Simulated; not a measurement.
# Ce5Br8, r2SCAN +U: a self-consistent calculation at fixed positions

Program: an electronic-structure code (development build), plane waves with its own PAW datasets. The cell is a known structure type with other elements put in, then strained and with its atoms displaced. It was generated, and needn't be a real material.

## Input

Lengths are in Å, energies in eV and positions fractional. Keys for the starting density, mixing and convergence are left out.

```yaml
crystal:
  lattice:
    - [0.047912, 3.844703, 0.022748]
    - [1.144991, -1.849428, 9.924666]
    - [10.273692, -1.792845, -0.041687]
  atoms:
    - { symbol: Ce, position: [0.527839, 0.629337, 0.385756] }
    - { symbol: Ce, position: [0.505723, 0.36356, 0.602063] }
    - { symbol: Br, position: [0.957192, 0.166109, 0.762491] }
    - { symbol: Br, position: [0.013377, 0.829939, 0.233987] }
    - { symbol: Br, position: [0.657781, 0.194167, 0.108619] }
    - { symbol: Br, position: [0.322635, 0.773559, 0.930459] }
    - { symbol: Ce, position: [0.010062, 0.001516, 0.993283] }
    - { symbol: Br, position: [0.338556, 0.484412, 0.159978] }
    - { symbol: Br, position: [0.744182, 0.511964, 0.850633] }
    - { symbol: Br, position: [0.368303, 0.173994, 0.439816] }
    - { symbol: Br, position: [0.704087, 0.843572, 0.575275] }
    - { symbol: Ce, position: [0.825852, 0.356002, 0.332248] }
    - { symbol: Ce, position: [0.14995, 0.644934, 0.673123] }
kpoints:
  mp_grid: { grid: [5, 2, 2], shift: [0.5, 0.5, 0.5] }
magnetization:
  spin_polarized: false
scf:
  occupations: { method: fermi_dirac }
hamiltonian:
  pseudopotentials: { kind: paw }
  xc: r2scan
  hubbard:
    projectors: all-electron-ortho-atomic
    sites: [{ species: Ce, l: f, u_eff: 7.38 }]
basis:
  ecutwfc: 500
```

## Result

- Free energy: -55297.8882 eV per cell, -4253.6837 eV per atom (its zero depends on the PAW datasets)
- Energy extrapolated to zero smearing: -55297.6082 eV per cell
- Valence electrons: 116
- k-points at the start of the run: 10
- Spin: not polarised

Electrons near each atom are the smooth valence density's integral over a sphere (radii in Å: Ce 1.40, Br 1.40). The spheres may overlap, only waves up to 11 Å⁻¹ are summed, and the values aren't ionic charges.

| Atom | Electrons |
|---|---|
| Ce 1 | 9.35 |
| Ce 2 | 9.40 |
| Br 3 | 6.21 |
| Br 4 | 6.19 |
| Br 5 | 6.17 |
| Br 6 | 6.15 |
| Ce 7 | 9.33 |
| Br 8 | 6.24 |
| Br 9 | 6.21 |
| Br 10 | 6.34 |
| Br 11 | 6.19 |
| Ce 12 | 9.48 |
| Ce 13 | 9.37 |

Eigenvalues of the Hubbard occupation matrices (for one spin):

- Ce 1 4f: 0.00 0.00 0.00 0.01 0.01 0.01 0.40
- Ce 2 4f: 0.00 0.00 0.00 0.01 0.01 0.01 0.38
- Ce 7 4f: 0.00 0.00 0.00 0.01 0.01 0.01 0.65
- Ce 12 4f: 0.00 0.00 0.01 0.01 0.01 0.01 0.38
- Ce 13 4f: 0.00 0.00 0.01 0.01 0.01 0.01 0.44

Long-wave Fourier components of the smooth valence density, as its integral over the cell times exp(-iG·r), in electrons:

| h k l | d, Å | Re | Im |
|---|---|---|---|
| 0 0 1 | 10.229 | -8.94 | -1.06 |
| 0 1 0 | 9.939 | -13.9 | -0.48 |
| 0 1 1 | 7.571 | 11.7 | 3.22 |
| 0 1 -1 | 6.755 | 21.3 | 1.43 |
| 0 0 2 | 5.114 | 0.25 | -0.46 |
| 0 2 0 | 4.970 | -6.11 | -1.28 |
| 0 1 2 | 4.774 | 11.3 | -2.04 |
| 0 2 1 | 4.684 | 19.6 | -1.62 |
| 0 1 -2 | 4.351 | 14.3 | 2.07 |
| 0 2 -1 | 4.283 | 4.75 | -2.29 |
| 0 2 2 | 3.786 | 9.19 | 2.36 |
| 1 0 0 | 3.749 | -1.71 | 3.47 |
| 1 -1 0 | 3.704 | 4.46 | -3.45 |
| 1 -1 -1 | 3.702 | -1.54 | 3.33 |

This state isn't known to be the ground state.
